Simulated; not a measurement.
# YPt3, a composed functional: a self-consistent calculation at fixed positions

Program: an electronic-structure code (development build), plane waves with its own PAW datasets. The cell is a known structure type with other elements put in, then strained and with its atoms displaced. It was generated, and needn't be a real material.

## Input

Lengths are in Å, energies in eV and positions fractional. Keys for the starting density, mixing and convergence are left out.

```yaml
crystal:
  lattice:
    - [4.258346, -0.008084, -0.091396]
    - [-0.008084, 4.21998, 0.113057]
    - [-0.091396, 0.113057, 4.200365]
  atoms:
    - { symbol: "Y", position: [0.007844, 0.985111, 0.99919] }
    - { symbol: Pt, position: [0.988655, 0.495363, 0.512594] }
    - { symbol: Pt, position: [0.513273, 0.990848, 0.501107] }
    - { symbol: Pt, position: [0.494129, 0.493399, 0.972221] }
kpoints:
  mp_grid: { grid: [4, 4, 4], shift: [0.0, 0.5, 0.5] }
magnetization:
  spin_polarized: false
scf:
  occupations: { method: fermi_dirac }
  lower_state_search: "off"
hamiltonian:
  pseudopotentials: { kind: paw }
  xc: { exchange: r2scan, correlation: pbe }
basis:
  ecutwfc: 500
```

## Result

- Free energy: -41467.5676 eV per cell, -10366.8919 eV per atom (its zero depends on the PAW datasets)
- Energy extrapolated to zero smearing: -41467.5213 eV per cell
- Valence electrons: 65
- k-points at the start of the run: 32
- Spin: not polarised

Electrons near each atom are the smooth valence density's integral over a sphere (radii in Å: Y 1.40, Pt 1.40). The spheres may overlap, only waves up to 11 Å⁻¹ are summed, and the values aren't ionic charges.

| Atom | Electrons |
|---|---|
| Y 1 | 8.93 |
| Pt 2 | 16.93 |
| Pt 3 | 16.92 |
| Pt 4 | 16.93 |

Long-wave Fourier components of the smooth valence density, as its integral over the cell times exp(-iG·r), in electrons:

| h k l | d, Å | Re | Im |
|---|---|---|---|
| 1 0 0 | 4.255 | -6.66 | 1.27 |
| 0 1 0 | 4.215 | -6.69 | 0.50 |
| 0 0 1 | 4.193 | -6.80 | 3.62 |
| 0 1 1 | 3.056 | -5.52 | -2.95 |
| 1 0 -1 | 3.053 | -5.56 | -1.30 |
| 1 -1 0 | 2.998 | -5.62 | 0.29 |
| 1 1 0 | 2.992 | -5.66 | 0.29 |
| 1 0 1 | 2.924 | -5.41 | -3.32 |
| 0 1 -1 | 2.896 | -5.51 | 2.29 |
| 1 -1 -1 | 2.522 | 30.9 | -2.33 |
| 1 1 1 | 2.444 | 29.7 | 2.25 |
| 1 1 -1 | 2.426 | 29.5 | 0.70 |
| 1 -1 1 | 2.363 | 28.3 | -0.65 |
| 2 0 0 | 2.128 | 24.3 | 0.05 |

This state isn't known to be the ground state.
